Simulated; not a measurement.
# In10Ti4, revPBE: a self-consistent calculation at fixed positions

Program: an electronic-structure code (development build), plane waves with its own PAW datasets. The cell matches entry 7222709 of the Crystallography Open Database, at 1.038 times its volume per atom.

## Input

Lengths are in Å, energies in eV and positions fractional. Keys for the starting density, mixing and convergence are left out.

```yaml
crystal:
  lattice:
    - [10.127221, 0.0, 0.0]
    - [0.0, 10.127221, 0.0]
    - [0.0, 0.0, 3.034775]
  atoms:
    - { symbol: In, position: [0.0, 0.5, 0.0] }
    - { symbol: In, position: [0.5, 0.0, 0.0] }
    - { symbol: Ti, position: [0.17917, 0.67917, 0.5] }
    - { symbol: Ti, position: [0.32083, 0.17917, 0.5] }
    - { symbol: Ti, position: [0.82083, 0.32083, 0.5] }
    - { symbol: Ti, position: [0.67917, 0.82083, 0.5] }
    - { symbol: In, position: [0.06336, 0.20674, 0.0] }
    - { symbol: In, position: [0.79326, 0.06336, 0.0] }
    - { symbol: In, position: [0.93664, 0.79326, 0.0] }
    - { symbol: In, position: [0.20674, 0.93664, 0.0] }
    - { symbol: In, position: [0.56336, 0.29326, 0.0] }
    - { symbol: In, position: [0.29326, 0.43664, 0.0] }
    - { symbol: In, position: [0.43664, 0.70674, 0.0] }
    - { symbol: In, position: [0.70674, 0.56336, 0.0] }
kpoints:
  mp_grid: { grid: [2, 2, 6], shift: [0.5, 0.5, 0.0] }
magnetization:
  spin_polarized: false
scf:
  occupations: { method: fermi_dirac }
  lower_state_search: "off"
hamiltonian:
  pseudopotentials: { kind: paw }
  xc: revpbe
basis:
  ecutwfc: 420
```

## Result

- Free energy: -66051.3542 eV per cell, -4717.9539 eV per atom (its zero depends on the PAW datasets)
- Energy extrapolated to zero smearing: -66051.1872 eV per cell
- Valence electrons: 178
- k-points at the start of the run: 4
- Spin: not polarised

Electrons near each atom are the smooth valence density's integral over a sphere (radii in Å: In 1.40, Ti 1.40). The spheres may overlap, only waves up to 11 Å⁻¹ are summed, and the values aren't ionic charges.

| Atom | Electrons |
|---|---|
| In 1 | 11.59 |
| In 2 | 11.59 |
| Ti 3 | 10.72 |
| Ti 4 | 10.72 |
| Ti 5 | 10.72 |
| Ti 6 | 10.72 |
| In 7 | 11.51 |
| In 8 | 11.51 |
| In 9 | 11.51 |
| In 10 | 11.51 |
| In 11 | 11.51 |
| In 12 | 11.51 |
| In 13 | 11.51 |
| In 14 | 11.51 |

Long-wave Fourier components of the smooth valence density, as its integral over the cell times exp(-iG·r), in electrons:

| h k l | d, Å | Re | Im |
|---|---|---|---|
| 1 1 0 | 7.161 | -8.29 | 0.00 |
| 1 -1 0 | 7.161 | -8.29 | 0.00 |
| 0 2 0 | 5.064 | -10.4 | 0.00 |
| 2 0 0 | 5.064 | -10.4 | 0.00 |
| 1 2 0 | 4.529 | -6.92 | 0.00 |
| 1 -2 0 | 4.529 | 6.92 | 0.00 |
| 2 1 0 | 4.529 | 6.92 | 0.00 |
| 2 -1 0 | 4.529 | -6.92 | 0.00 |
| 2 2 0 | 3.580 | -11.1 | 0.00 |
| 2 -2 0 | 3.580 | -11.1 | 0.00 |
| 1 3 0 | 3.203 | -21.5 | 0.00 |
| 1 -3 0 | 3.203 | -21.5 | 0.00 |
| 3 1 0 | 3.203 | -21.5 | 0.00 |
| 3 -1 0 | 3.203 | -21.5 | 0.00 |

This state isn't known to be the ground state.
